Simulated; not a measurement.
# F6FeNb, r2SCAN: a self-consistent calculation at fixed positions

Program: an electronic-structure code (development build), plane waves with its own PAW datasets. The cell is strained, with displaced atoms. It was generated, and needn't be a real material.

## Input

Lengths are in Å, energies in eV and positions fractional. Keys for the starting density, mixing and convergence are left out.

```yaml
crystal:
  lattice:
    - [5.583304, 0.073969, 0.008223]
    - [-2.727593, 4.730054, 0.071261]
    - [-2.763183, 1.627348, 4.762718]
  atoms:
    - { symbol: F, position: [0.344856, 0.255229, 0.243615], spin: 0.0 }
    - { symbol: F, position: [0.756193, 0.845694, 0.269146], spin: 0.0 }
    - { symbol: F, position: [0.164316, 0.666532, 0.242341], spin: 0.0 }
    - { symbol: F, position: [0.672208, 0.729585, 0.743625], spin: 0.0 }
    - { symbol: F, position: [0.266059, 0.173493, 0.755676], spin: 0.0 }
    - { symbol: F, position: [0.839539, 0.343194, 0.725449], spin: 0.0 }
    - { symbol: Fe, position: [0.017424, 0.990458, 0.009345], spin: 4.0 }
    - { symbol: Nb, position: [0.510658, 0.505419, 0.487218], spin: 1.0 }
kpoints:
  mp_grid: { grid: [4, 4, 4], shift: [0.0, 0.0, 0.0] }
magnetization:
  spin_polarized: true
scf:
  occupations: { method: fermi_dirac, width: 0.0313 }
hamiltonian:
  pseudopotentials: { kind: paw }
  xc: r2scan
basis:
  ecutwfc: 500
```

## Result

- Free energy: -13913.6840 eV per cell, -1739.2105 eV per atom (its zero depends on the PAW datasets)
- Energy extrapolated to zero smearing: -13913.6838 eV per cell
- Valence electrons: 71
- k-points at the start of the run: 36
- Spin: collinear
- Total spin moment of the cell: about 3.0 μB

Electrons near each atom are the smooth valence density's integral over a sphere (radii in Å: F 0.96, Fe 1.40, Nb 1.40). The spheres may overlap, only waves up to 11 Å⁻¹ are summed, and the values aren't ionic charges. The spin moments are the program's own, from other spheres that don't overlap.

| Atom | Electrons | Spin moment, μB |
|---|---|---|
| F 1 | 6.75 | 0.03 |
| F 2 | 6.77 | 0.01 |
| F 3 | 6.78 | 0.04 |
| F 4 | 6.75 | 0.01 |
| F 5 | 6.75 | 0.03 |
| F 6 | 6.75 | 0.00 |
| Fe 7 | 15.29 | 3.38 |
| Nb 8 | 11.53 | -0.48 |

Long-wave Fourier components of the smooth valence density, as its integral over the cell times exp(-iG·r), in electrons:

| h k l | d, Å | Re | Im |
|---|---|---|---|
| 0 0 1 | 4.740 | 2.93 | -1.49 |
| 1 0 0 | 4.636 | 3.79 | -0.56 |
| 1 -1 -1 | 4.534 | 3.10 | -1.84 |
| 0 1 0 | 4.475 | 2.95 | 0.83 |
| 0 1 1 | 4.017 | 29.8 | -1.34 |
| 1 0 -1 | 3.986 | 29.1 | -4.12 |
| 1 -1 0 | 3.931 | 29.7 | -3.88 |
| 1 0 1 | 2.897 | 9.21 | -4.10 |
| 1 -1 -2 | 2.868 | 9.64 | -3.21 |
| 0 1 -1 | 2.807 | 9.57 | 1.64 |
| 1 1 0 | 2.793 | 4.05 | -0.14 |
| 2 -1 -1 | 2.791 | 5.01 | -3.74 |
| 1 -2 -1 | 2.729 | 2.17 | 0.52 |
| 0 1 2 | 2.477 | 4.17 | 0.79 |

This state isn't known to be the ground state.
